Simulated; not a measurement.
# VSi15C16, PBE +U: a self-consistent calculation at fixed positions

Program: an electronic-structure code (development build), plane waves with its own PAW datasets. The cell is a crystal's, with a point defect. It was generated, and needn't be a real material.

## Input

Lengths are in Å, energies in eV and positions fractional. Keys for the starting density, mixing and convergence are left out.

```yaml
crystal:
  lattice:
    - [-4.35100984, 4.35100984, 4.35100984]
    - [4.35100984, -4.35100984, 4.35100984]
    - [4.35100984, 4.35100984, -4.35100984]
  atoms:
    - { symbol: V, position: [0.0, 0.0, 0.0], spin: -1.31 }
    - { symbol: Si, position: [0.0, 0.25, 0.75] }
    - { symbol: Si, position: [0.0, 0.5, 0.5] }
    - { symbol: Si, position: [0.0, 0.75, 0.25] }
    - { symbol: Si, position: [0.25, 0.0, 0.75] }
    - { symbol: Si, position: [0.25, 0.25, 0.5] }
    - { symbol: Si, position: [0.25, 0.5, 0.25] }
    - { symbol: Si, position: [0.25, 0.75, 0.0] }
    - { symbol: Si, position: [0.5, 0.0, 0.5] }
    - { symbol: Si, position: [0.5, 0.25, 0.25] }
    - { symbol: Si, position: [0.5, 0.5, 0.0] }
    - { symbol: Si, position: [0.5, 0.75, 0.75] }
    - { symbol: Si, position: [0.75, 0.0, 0.25] }
    - { symbol: Si, position: [0.75, 0.25, 0.0] }
    - { symbol: Si, position: [0.75, 0.5, 0.75] }
    - { symbol: Si, position: [0.75, 0.75, 0.5] }
    - { symbol: C, position: [0.258320092, 0.258320092, 0.258320092] }
    - { symbol: C, position: [0.25, 0.5, 0.0] }
    - { symbol: C, position: [0.25, 0.75, 0.75] }
    - { symbol: C, position: [0.25, 0.0, 0.5] }
    - { symbol: C, position: [0.5, 0.25, 0.0] }
    - { symbol: C, position: [0.5, 0.5, 0.75] }
    - { symbol: C, position: [0.5, 0.75, 0.5] }
    - { symbol: C, position: [0.5, 0.0, 0.25] }
    - { symbol: C, position: [0.75, 0.25, 0.75] }
    - { symbol: C, position: [0.75, 0.5, 0.5] }
    - { symbol: C, position: [0.75, 0.75, 0.25] }
    - { symbol: C, position: [0.741679908, 0.0, 0.0] }
    - { symbol: C, position: [0.0, 0.25, 0.5] }
    - { symbol: C, position: [0.0, 0.5, 0.25] }
    - { symbol: C, position: [0.0, 0.741679908, 0.0] }
    - { symbol: C, position: [0.0, 0.0, 0.741679908] }
kpoints:
  mp_grid: { grid: [3, 3, 3], shift: [0.5, 0.5, 0.5] }
magnetization:
  spin_polarized: true
scf:
  occupations: { method: fermi_dirac, width: 0.0487 }
  lower_state_search: "off"
hamiltonian:
  pseudopotentials: { kind: paw }
  xc: pbe
  hubbard:
    projectors: all-electron-ortho-atomic
    sites: [{ species: V, l: d, u_eff: 4.59 }]
basis:
  ecutwfc: 420
total_charge: -2
```

## Result

- Free energy: -16442.0928 eV per cell, -513.8154 eV per atom (its zero depends on the PAW datasets)
- Valence electrons: 139
- Spin: collinear
- Total spin moment of the cell: about -2.3 μB

Electrons near each atom are the smooth valence density's integral over a sphere (radii in Å: V 1.40, Si 1.40, C 1.06). The spheres may overlap, only waves up to 11 Å⁻¹ are summed, and the values aren't ionic charges. The spin moments are the program's own, from other spheres that don't overlap.

| Atom | Electrons | Spin moment, μB |
|---|---|---|
| V 1 | 13.20 | -1.46 |
| Si 2 | 4.64 | -0.01 |
| Si 3 | 4.62 | 0.00 |
| Si 4 | 4.64 | -0.01 |
| Si 5 | 4.64 | -0.01 |
| Si 6 | 4.64 | -0.01 |
| Si 7 | 4.64 | -0.01 |
| Si 8 | 4.64 | -0.01 |
| Si 9 | 4.62 | 0.00 |
| Si 10 | 4.64 | -0.01 |
| Si 11 | 4.62 | 0.00 |
| Si 12 | 4.64 | -0.01 |
| Si 13 | 4.64 | -0.01 |
| Si 14 | 4.64 | -0.01 |
| Si 15 | 4.64 | -0.01 |
| Si 16 | 4.64 | -0.01 |
| C 17 | 4.32 | 0.03 |
| C 18 | 4.29 | 0.00 |
| C 19 | 4.29 | 0.00 |
| C 20 | 4.29 | 0.00 |
| C 21 | 4.29 | 0.00 |
| C 22 | 4.29 | 0.00 |
| C 23 | 4.29 | 0.00 |
| C 24 | 4.29 | 0.00 |
| C 25 | 4.29 | 0.00 |
| C 26 | 4.29 | 0.00 |
| C 27 | 4.29 | 0.00 |
| C 28 | 4.32 | 0.03 |
| C 29 | 4.29 | 0.00 |
| C 30 | 4.29 | 0.00 |
| C 31 | 4.32 | 0.03 |
| C 32 | 4.32 | 0.03 |

Eigenvalues of the Hubbard occupation matrices (spin up; spin down):

- V 1 3d: 0.05 0.05 0.23 0.23 0.23; 0.31 0.31 0.31 0.96 0.96

Long-wave Fourier components of the smooth valence density, as its integral over the cell times exp(-iG·r), in electrons:

| h k l | d, Å | Re | Im |
|---|---|---|---|
| 0 0 1 | 6.153 | 8.26 | 0.00 |
| 0 1 0 | 6.153 | 8.26 | 0.00 |
| 0 1 -1 | 6.153 | 8.26 | 0.00 |
| 1 0 0 | 6.153 | 8.26 | 0.00 |
| 1 0 -1 | 6.153 | 8.26 | 0.00 |
| 1 -1 0 | 6.153 | 8.26 | 0.00 |
| 1 1 -1 | 4.351 | 7.46 | 0.00 |
| 1 -1 1 | 4.351 | 7.46 | 0.00 |
| 1 -1 -1 | 4.351 | 7.46 | 0.00 |
| 0 1 1 | 3.553 | 7.50 | 0.40 |
| 0 1 -2 | 3.553 | 7.50 | 0.40 |
| 0 2 -1 | 3.553 | 7.50 | -0.40 |
| 1 0 1 | 3.553 | 7.50 | 0.40 |
| 1 0 -2 | 3.553 | 7.50 | 0.40 |

This state isn't known to be the ground state.
